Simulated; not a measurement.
# Ba2Co2S4, r2SCAN: a self-consistent calculation at fixed positions

Program: an electronic-structure code (development build), plane waves with its own PAW datasets. The cell matches entry 1005029 of the Crystallography Open Database, at 1.046 times its volume per atom.

## Input

Lengths are in Å, energies in eV and positions fractional. Keys for the starting density, mixing and convergence are left out.

```yaml
crystal:
  lattice:
    - [4.63675826, 0.0, 0.0]
    - [0.0, 4.63675826, 0.0]
    - [0.0, 0.0, 9.0765964]
  atoms:
    - { symbol: Ba, position: [0.25, 0.25, 0.6975] }
    - { symbol: Ba, position: [0.75, 0.75, 0.3025] }
    - { symbol: Co, position: [0.25, 0.25, 0.0933], spin: -0.24 }
    - { symbol: Co, position: [0.75, 0.75, 0.9067], spin: -0.24 }
    - { symbol: S, position: [0.25, 0.25, 0.3488] }
    - { symbol: S, position: [0.75, 0.75, 0.6512] }
    - { symbol: S, position: [0.75, 0.25, 0.0] }
    - { symbol: S, position: [0.25, 0.75, 0.0] }
kpoints:
  mp_grid: { grid: [4, 4, 2], shift: [0.5, 0.5, 0.5] }
magnetization:
  spin_polarized: true
scf:
  occupations: { method: fermi_dirac }
hamiltonian:
  pseudopotentials: { kind: paw }
  xc: r2scan
basis:
  ecutwfc: 500
```

## Result

- Free energy: -25826.3188 eV per cell, -3228.2898 eV per atom (its zero depends on the PAW datasets)
- Energy extrapolated to zero smearing: -25826.2820 eV per cell
- Valence electrons: 78
- k-points at the start of the run: 16 (the crystal's symmetry wasn't imposed)
- Spin: collinear
- Total spin moment of the cell: about -5.5 μB

Electrons near each atom are the smooth valence density's integral over a sphere (radii in Å: Ba 1.40, Co 1.39, S 1.32). The spheres may overlap, only waves up to 11 Å⁻¹ are summed, and the values aren't ionic charges. The spin moments are the program's own, from other spheres that don't overlap.

| Atom | Electrons | Spin moment, μB |
|---|---|---|
| Ba 1 | 7.31 | -0.01 |
| Ba 2 | 7.31 | -0.01 |
| Co 3 | 16.32 | -2.33 |
| Co 4 | 16.32 | -2.33 |
| S 5 | 5.37 | -0.08 |
| S 6 | 5.37 | -0.08 |
| S 7 | 5.43 | -0.14 |
| S 8 | 5.43 | -0.14 |

Long-wave Fourier components of the smooth valence density, as its integral over the cell times exp(-iG·r), in electrons:

| h k l | d, Å | Re | Im |
|---|---|---|---|
| 0 0 1 | 9.077 | 26.1 | 0.00 |
| 0 0 2 | 4.538 | 7.74 | 0.00 |
| 0 1 1 | 4.129 | -12.2 | 0.00 |
| 0 1 -1 | 4.129 | 12.2 | 0.00 |
| 1 0 1 | 4.129 | -12.2 | 0.00 |
| 1 0 -1 | 4.129 | 12.2 | 0.00 |
| 1 1 0 | 3.279 | -33.9 | 0.00 |
| 1 -1 0 | 3.279 | 33.9 | 0.00 |
| 0 1 2 | 3.243 | -22.9 | 0.00 |
| 0 1 -2 | 3.243 | 22.9 | 0.00 |
| 1 0 2 | 3.243 | -22.9 | 0.00 |
| 1 0 -2 | 3.243 | 22.9 | 0.00 |
| 1 1 1 | 3.084 | -9.87 | -0.03 |
| 1 1 -1 | 3.084 | -9.87 | 0.03 |

This state isn't known to be the ground state.
